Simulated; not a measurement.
# Ga7InBa2, PBE: a self-consistent calculation at fixed positions

Program: an electronic-structure code (development build), plane waves with its own PAW datasets. The cell is a crystal's, with a point defect. It was generated, and needn't be a real material.

## Input

Lengths are in Å, energies in eV and positions fractional. Keys for the starting density, mixing and convergence are left out.

```yaml
crystal:
  lattice:
    - [-2.372632, 2.531322, 5.561935]
    - [4.629619, -0.060653, -0.023197]
    - [2.251326, 6.900032, -5.320383]
  atoms:
    - { symbol: Ga, position: [0.101239, 0.252409, 0.600473] }
    - { symbol: Ga, position: [0.622274, 0.205962, 0.127096] }
    - { symbol: Ga, position: [0.375883, 0.727037, 0.875116] }
    - { symbol: In, position: [0.868361, 0.755069, 0.37043] }
    - { symbol: Ga, position: [0.058379, 0.367939, 0.310247] }
    - { symbol: Ga, position: [0.560175, 0.371866, 0.806557] }
    - { symbol: Ga, position: [0.418778, 0.639467, 0.185433] }
    - { symbol: Ga, position: [0.939509, 0.632528, 0.696572] }
    - { symbol: Ba, position: [0.025731, 0.019486, 0.99962] }
    - { symbol: Ba, position: [0.502613, 0.007197, 0.501872] }
kpoints:
  mp_grid: { grid: [3, 4, 2], shift: [0.5, 0.5, 0.0] }
magnetization:
  spin_polarized: false
scf:
  occupations: { method: fermi_dirac, width: 0.1448 }
  lower_state_search: "off"
hamiltonian:
  pseudopotentials: { kind: paw }
  xc: pbe
basis:
  ecutwfc: 420
```

## Result

- Free energy: -43981.9368 eV per cell, -4398.1937 eV per atom (its zero depends on the PAW datasets)
- Energy extrapolated to zero smearing: -43981.8150 eV per cell
- Valence electrons: 124
- k-points at the start of the run: 12
- Spin: not polarised

Electrons near each atom are the smooth valence density's integral over a sphere (radii in Å: Ga 1.40, In 1.40, Ba 1.40). The spheres may overlap, only waves up to 11 Å⁻¹ are summed, and the values aren't ionic charges.

| Atom | Electrons |
|---|---|
| Ga 1 | 11.97 |
| Ga 2 | 11.95 |
| Ga 3 | 11.95 |
| In 4 | 11.59 |
| Ga 5 | 12.14 |
| Ga 6 | 11.96 |
| Ga 7 | 12.06 |
| Ga 8 | 12.00 |
| Ba 9 | 7.38 |
| Ba 10 | 7.39 |

Long-wave Fourier components of the smooth valence density, as its integral over the cell times exp(-iG·r), in electrons:

| h k l | d, Å | Re | Im |
|---|---|---|---|
| 0 0 1 | 8.498 | -0.33 | -1.04 |
| 1 0 0 | 5.926 | 0.80 | -1.19 |
| 1 0 -1 | 5.484 | -29.5 | -1.48 |
| 1 0 1 | 4.411 | -21.3 | -1.88 |
| 1 -1 -1 | 4.278 | -22.9 | -2.54 |
| 0 1 0 | 4.250 | -16.0 | -1.11 |
| 0 0 2 | 4.249 | -18.0 | -0.69 |
| 1 -1 0 | 4.146 | -3.66 | 5.71 |
| 0 1 1 | 4.053 | -0.95 | -1.33 |
| 1 0 -2 | 3.901 | 0.63 | -2.36 |
| 0 1 -1 | 3.592 | 2.19 | 6.66 |
| 1 -1 -2 | 3.563 | 1.54 | -1.24 |
| 1 -1 1 | 3.344 | 10.1 | 2.26 |
| 0 1 2 | 3.260 | 9.59 | -7.96 |

This state isn't known to be the ground state.
